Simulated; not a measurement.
# La3H6Sn2Au2Mg2, RPBE: a self-consistent calculation at fixed positions

Program: an electronic-structure code (development build), plane waves with its own PAW datasets. The cell is a stack of two films. It was generated, and needn't be a real material.

## Input

Lengths are in Å, energies in eV and positions fractional. Keys for the starting density, mixing and convergence are left out.

```yaml
crystal:
  lattice:
    - [4.104087, -0.003776, -0.003231]
    - [-2.048774, -3.548606, 0.00153]
    - [-0.013443, 0.00041, 17.055408]
  atoms:
    - { symbol: La, position: [0.561024, 0.714655, 0.075918] }
    - { symbol: La, position: [0.251669, 0.080016, 0.221732] }
    - { symbol: La, position: [0.953674, 0.387298, 0.380897] }
    - { symbol: H, position: [0.259373, 0.054959, 0.115083] }
    - { symbol: H, position: [0.963427, 0.390501, 0.261202] }
    - { symbol: H, position: [0.611209, 0.708111, 0.404852] }
    - { symbol: H, position: [0.927316, 0.364665, 0.04582] }
    - { symbol: H, position: [0.619177, 0.745448, 0.19074] }
    - { symbol: H, position: [0.264924, 0.088767, 0.33885] }
    - { symbol: Sn, position: [0.487181, 0.245871, 0.547792] }
    - { symbol: Sn, position: [0.810179, 0.949449, 0.795329] }
    - { symbol: Au, position: [0.793175, 0.901845, 0.609941] }
    - { symbol: Au, position: [0.159874, 0.598153, 0.861956] }
    - { symbol: Mg, position: [0.071663, 0.549469, 0.676649] }
    - { symbol: Mg, position: [0.443863, 0.257521, 0.917495] }
kpoints:
  mp_grid: { grid: [5, 5, 1], shift: [0.5, 0.0, 0.0] }
magnetization:
  spin_polarized: false
scf:
  occupations: { method: fermi_dirac }
  lower_state_search: "off"
hamiltonian:
  pseudopotentials: { kind: paw }
  xc: rpbe
basis:
  ecutwfc: 420
```

## Result

- Free energy: -61122.2278 eV per cell, -4074.8152 eV per atom (its zero depends on the PAW datasets)
- Energy extrapolated to zero smearing: -61122.1292 eV per cell
- Valence electrons: 125
- k-points at the start of the run: 13
- Spin: not polarised

Electrons near each atom are the smooth valence density's integral over a sphere (radii in Å: La 1.40, H 0.66, Sn 1.40, Au 1.40, Mg 1.40). The spheres may overlap, only waves up to 11 Å⁻¹ are summed, and the values aren't ionic charges.

| Atom | Electrons |
|---|---|
| La 1 | 8.34 |
| La 2 | 8.49 |
| La 3 | 8.27 |
| H 4 | 0.78 |
| H 5 | 0.73 |
| H 6 | 0.66 |
| H 7 | 0.65 |
| H 8 | 0.75 |
| H 9 | 0.74 |
| Sn 10 | 12.44 |
| Sn 11 | 12.44 |
| Au 12 | 18.19 |
| Au 13 | 18.20 |
| Mg 14 | 9.12 |
| Mg 15 | 9.24 |

Long-wave Fourier components of the smooth valence density, as its integral over the cell times exp(-iG·r), in electrons:

| h k l | d, Å | Re | Im |
|---|---|---|---|
| 0 0 1 | 17.055 | -3.23 | 30.3 |
| 0 0 2 | 8.528 | -4.19 | -1.47 |
| 0 0 3 | 5.685 | -11.0 | 23.1 |
| 0 0 4 | 4.264 | -30.2 | -15.8 |
| 1 0 0 | 3.556 | 4.86 | 1.76 |
| 0 1 0 | 3.550 | 1.03 | 2.64 |
| 1 -1 0 | 3.550 | 0.97 | 7.36 |
| 1 0 -1 | 3.482 | 2.31 | -24.8 |
| 1 0 1 | 3.480 | -10.8 | -5.41 |
| 1 -1 -1 | 3.477 | 8.03 | 5.57 |
| 0 1 -1 | 3.476 | 3.76 | 7.37 |
| 0 1 1 | 3.476 | -19.1 | 5.47 |
| 1 -1 1 | 3.475 | -15.1 | -0.86 |
| 0 0 5 | 3.411 | 8.51 | -10.8 |

This state isn't known to be the ground state.
